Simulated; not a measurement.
# SbRuCa3, HSE06: a self-consistent calculation at fixed positions

Program: an electronic-structure code (development build), plane waves with its own PAW datasets. The cell is a known structure type with other elements put in, then strained and with its atoms displaced. It was generated, and needn't be a real material.

## Input

Lengths are in Å, energies in eV and positions fractional. Keys for the starting density, mixing and convergence are left out.

```yaml
crystal:
  lattice:
    - [4.887921, 0.095961, 0.013083]
    - [0.095961, 4.822586, -0.059098]
    - [0.013083, -0.059098, 4.89957]
  atoms:
    - { symbol: Sb, position: [0.493695, 0.500231, 0.49667] }
    - { symbol: Ru, position: [0.002784, 0.003011, 0.010748] }
    - { symbol: Ca, position: [0.999672, 0.503202, 0.485133] }
    - { symbol: Ca, position: [0.507495, 0.003382, 0.47721] }
    - { symbol: Ca, position: [0.492604, 0.482844, 0.008935] }
kpoints:
  mp_grid: { grid: [2, 2, 2], shift: [0, 0, 0] }
magnetization:
  spin_polarized: false
scf:
  occupations: { method: gaussian, width: 0.0207 }
hamiltonian:
  pseudopotentials: { kind: paw }
  xc: hse06
basis:
  ecutwfc: 420
```

## Result

The hybrid ran on the mesh above. Its free energy and density were then corrected to a 4×4×4 mesh, by adding the change that a PBE run showed between the two meshes.

- Free energy: -17812.6074 eV per cell, -3562.5215 eV per atom (its zero depends on the PAW datasets)
- Valence electrons: 61
- k-points at the start of the run: 8
- Spin: not polarised

Electrons near each atom are the smooth valence density's integral over a sphere (radii in Å: Sb 1.40, Ru 1.40, Ca 1.40). The spheres may overlap, only waves up to 11 Å⁻¹ are summed, and the values aren't ionic charges.

| Atom | Electrons |
|---|---|
| Sb 1 | 14.16 |
| Ru 2 | 14.82 |
| Ca 3 | 8.93 |
| Ca 4 | 8.98 |
| Ca 5 | 8.91 |

Long-wave Fourier components of the smooth valence density, as its integral over the cell times exp(-iG·r), in electrons:

| h k l | d, Å | Re | Im |
|---|---|---|---|
| 0 0 1 | 4.898 | -6.57 | -3.47 |
| 1 0 0 | 4.885 | -6.63 | -0.69 |
| 0 1 0 | 4.819 | -6.60 | -1.08 |
| 1 1 0 | 3.501 | 14.8 | 1.50 |
| 0 1 -1 | 3.478 | 14.9 | -0.37 |
| 1 0 1 | 3.470 | 14.8 | -0.29 |
| 1 0 -1 | 3.449 | 14.7 | -0.47 |
| 0 1 1 | 3.394 | 14.5 | -1.39 |
| 1 -1 0 | 3.365 | 14.4 | 0.07 |
| 1 1 -1 | 2.866 | 16.6 | -0.43 |
| 1 1 1 | 2.830 | 16.6 | -0.17 |
| 1 -1 1 | 2.801 | 16.4 | -0.54 |
| 1 -1 -1 | 2.746 | 16.1 | -0.79 |
| 0 0 2 | 2.449 | 28.8 | 0.99 |

A later search on this cell and these settings reached a state 50 meV per atom lower, so the state above isn't the ground state.
